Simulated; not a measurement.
# Mg8Ca4, r2SCAN: a self-consistent calculation at fixed positions

Program: an electronic-structure code (development build), plane waves with its own PAW datasets. The cell matches entry 1536923 of the Crystallography Open Database, at 1.014 times its volume per atom.

## Input

Lengths are in Å, energies in eV and positions fractional. Keys for the starting density, mixing and convergence are left out.

```yaml
crystal:
  lattice:
    - [3.140889, 5.440176, 0.0]
    - [-3.140889, 5.440176, 0.0]
    - [0.0, 0.0, 10.19051]
  atoms:
    - { symbol: Mg, position: [0.0, 0.0, 0.0] }
    - { symbol: Mg, position: [0.0, 0.0, 0.5] }
    - { symbol: Mg, position: [0.83119, 0.83119, 0.25] }
    - { symbol: Mg, position: [0.16881, 0.66238, 0.75] }
    - { symbol: Mg, position: [0.33762, 0.83119, 0.25] }
    - { symbol: Mg, position: [0.16881, 0.16881, 0.75] }
    - { symbol: Mg, position: [0.83119, 0.33762, 0.25] }
    - { symbol: Mg, position: [0.66238, 0.16881, 0.75] }
    - { symbol: Ca, position: [0.3333, 0.3334, 0.06193] }
    - { symbol: Ca, position: [0.6666, 0.6667, 0.56193] }
    - { symbol: Ca, position: [0.3333, 0.3334, 0.43807] }
    - { symbol: Ca, position: [0.6667, 0.6667, 0.93807] }
kpoints:
  mp_grid: { grid: [4, 4, 2], shift: [0.0, 0.0, 0.5] }
magnetization:
  spin_polarized: false
scf:
  occupations: { method: fermi_dirac }
  lower_state_search: "off"
hamiltonian:
  pseudopotentials: { kind: paw }
  xc: r2scan
basis:
  ecutwfc: 500
```

## Result

- Free energy: -22699.6145 eV per cell, -1891.6345 eV per atom (its zero depends on the PAW datasets)
- Energy extrapolated to zero smearing: -22699.4701 eV per cell
- Valence electrons: 120
- k-points at the start of the run: 10
- Spin: not polarised

Electrons near each atom are the smooth valence density's integral over a sphere (radii in Å: Mg 1.40, Ca 1.40). The spheres may overlap, only waves up to 11 Å⁻¹ are summed, and the values aren't ionic charges.

| Atom | Electrons |
|---|---|
| Mg 1 | 8.84 |
| Mg 2 | 8.84 |
| Mg 3 | 8.85 |
| Mg 4 | 8.85 |
| Mg 5 | 8.85 |
| Mg 6 | 8.85 |
| Mg 7 | 8.84 |
| Mg 8 | 8.85 |
| Ca 9 | 8.32 |
| Ca 10 | 8.32 |
| Ca 11 | 8.32 |
| Ca 12 | 8.32 |

Long-wave Fourier components of the smooth valence density, as its integral over the cell times exp(-iG·r), in electrons:

| h k l | d, Å | Re | Im |
|---|---|---|---|
| 0 1 0 | 5.440 | 9.54 | 0.01 |
| 1 0 0 | 5.440 | 9.54 | 0.00 |
| 1 1 0 | 5.440 | 9.54 | 0.00 |
| 0 0 2 | 5.095 | -12.3 | 0.00 |
| 0 1 1 | 4.799 | 5.22 | 0.00 |
| 0 1 -1 | 4.799 | -5.22 | 0.00 |
| 1 0 1 | 4.799 | 5.22 | 0.00 |
| 1 0 -1 | 4.799 | -5.22 | 0.00 |
| 1 1 1 | 4.799 | -5.22 | 0.00 |
| 1 1 -1 | 4.799 | 5.22 | 0.00 |
| 0 1 2 | 3.719 | -0.73 | 0.00 |
| 0 1 -2 | 3.719 | -0.73 | 0.00 |
| 1 1 2 | 3.719 | -0.73 | 0.00 |
| 1 1 -2 | 3.719 | -0.73 | 0.00 |

This state isn't known to be the ground state.
